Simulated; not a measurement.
# Ca, a composed functional: a self-consistent calculation at fixed positions

Program: an electronic-structure code (development build), plane waves with its own PAW datasets. The system is an isolated atom, molecule or cluster in a periodic box.

## Input

Lengths are in Å, energies in eV and positions fractional. Keys for the starting density, mixing and convergence are left out.

```yaml
crystal:
  lattice:
    - [10.748555, 0.0, 0.0]
    - [0.0, 10.202866, 0.0]
    - [0.0, 0.0, 10.782748]
  atoms:
    - { symbol: Ca, position: [0.364922, 0.284605, 0.608614] }
kpoints:
  mp_grid: { grid: [1, 1, 1], shift: [0.0, 0.0, 0.0] }
magnetization:
  spin_polarized: false
scf:
  occupations: { method: fermi_dirac }
  lower_state_search: "off"
hamiltonian:
  pseudopotentials: { kind: paw }
  xc: { exchange: slater, correlation: lda }
basis:
  ecutwfc: 420
```

## Result

- Free energy: -1770.4231 eV per cell, -1770.4231 eV per atom (its zero depends on the PAW datasets)
- Energy extrapolated to zero smearing: -1770.4224 eV per cell
- Valence electrons: 10
- k-points at the start of the run: 1
- Spin: not polarised

Electrons near each atom are the smooth valence density's integral over a sphere (radii in Å: Ca 1.40). The spheres may overlap, only waves up to 11 Å⁻¹ are summed, and the values aren't ionic charges.

| Atom | Electrons |
|---|---|
| Ca 1 | 8.21 |

Long-wave Fourier components of the smooth valence density, as its integral over the cell times exp(-iG·r), in electrons:

| h k l | d, Å | Re | Im |
|---|---|---|---|
| 0 0 1 | 10.783 | -7.19 | 5.85 |
| 1 0 0 | 10.749 | -6.12 | -6.95 |
| 0 1 0 | 10.203 | -1.98 | -8.97 |
| 1 0 1 | 7.612 | 8.55 | 1.43 |
| 1 0 -1 | 7.612 | 0.34 | 8.66 |
| 0 1 1 | 7.411 | 6.74 | 5.35 |
| 0 1 -1 | 7.411 | -3.86 | 7.69 |
| 1 1 0 | 7.400 | -5.08 | 6.94 |
| 1 -1 0 | 7.400 | 7.53 | -4.16 |
| 1 1 1 | 6.101 | -0.41 | -8.10 |
| 1 1 -1 | 6.101 | 7.85 | -2.06 |
| 1 -1 1 | 6.101 | -3.04 | 7.52 |
| 1 -1 -1 | 6.101 | -7.99 | -1.43 |
| 0 0 2 | 5.391 | 1.58 | -7.59 |

This state isn't known to be the ground state.
